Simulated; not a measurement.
# TlCr, r2SCAN: a self-consistent calculation at fixed positions

Program: an electronic-structure code (development build), plane waves with its own PAW datasets. The cell is a known structure type with other elements put in, then strained and with its atoms displaced. It was generated, and needn't be a real material.

## Input

Lengths are in Å, energies in eV and positions fractional. Keys for the starting density, mixing and convergence are left out.

```yaml
crystal:
  lattice:
    - [3.446624, 0.064226, -0.051865]
    - [0.064226, 3.51862, 0.021672]
    - [-0.051865, 0.021672, 3.364963]
  atoms:
    - { symbol: Tl, position: [0.999358, 0.008564, 0.020424] }
    - { symbol: Cr, position: [0.512351, 0.494541, 0.521777] }
kpoints:
  mp_grid: { grid: [5, 5, 5], shift: [0.5, 0.5, 0.5] }
magnetization:
  spin_polarized: false
scf:
  occupations: { method: fermi_dirac }
  lower_state_search: "off"
hamiltonian:
  pseudopotentials: { kind: paw }
  xc: r2scan
basis:
  ecutwfc: 500
```

## Result

- Free energy: -14838.2781 eV per cell, -7419.1391 eV per atom (its zero depends on the PAW datasets)
- Energy extrapolated to zero smearing: -14838.1913 eV per cell
- Valence electrons: 27
- k-points at the start of the run: 63
- Spin: not polarised

Electrons near each atom are the smooth valence density's integral over a sphere (radii in Å: Tl 1.40, Cr 1.40). The spheres may overlap, only waves up to 11 Å⁻¹ are summed, and the values aren't ionic charges.

| Atom | Electrons |
|---|---|
| Tl 1 | 11.38 |
| Cr 2 | 12.91 |

Long-wave Fourier components of the smooth valence density, as its integral over the cell times exp(-iG·r), in electrons:

| h k l | d, Å | Re | Im |
|---|---|---|---|
| 0 1 0 | 3.517 | -2.22 | -0.79 |
| 1 0 0 | 3.444 | -2.20 | 0.82 |
| 0 0 1 | 3.364 | -2.23 | 0.37 |
| 1 1 0 | 2.507 | 13.7 | -0.63 |
| 0 1 1 | 2.447 | 13.2 | -1.78 |
| 1 0 -1 | 2.444 | 13.3 | 1.17 |
| 1 -1 0 | 2.416 | 13.0 | -0.58 |
| 0 1 -1 | 2.414 | 13.0 | 1.73 |
| 1 0 1 | 2.370 | 12.6 | -2.28 |
| 1 1 -1 | 2.023 | -2.79 | -0.32 |
| 1 1 1 | 1.998 | -2.77 | 0.51 |
| 1 -1 -1 | 1.992 | -2.87 | 0.54 |
| 1 -1 1 | 1.934 | -2.63 | 1.32 |
| 0 2 0 | 1.758 | 8.65 | 0.08 |

This state isn't known to be the ground state.
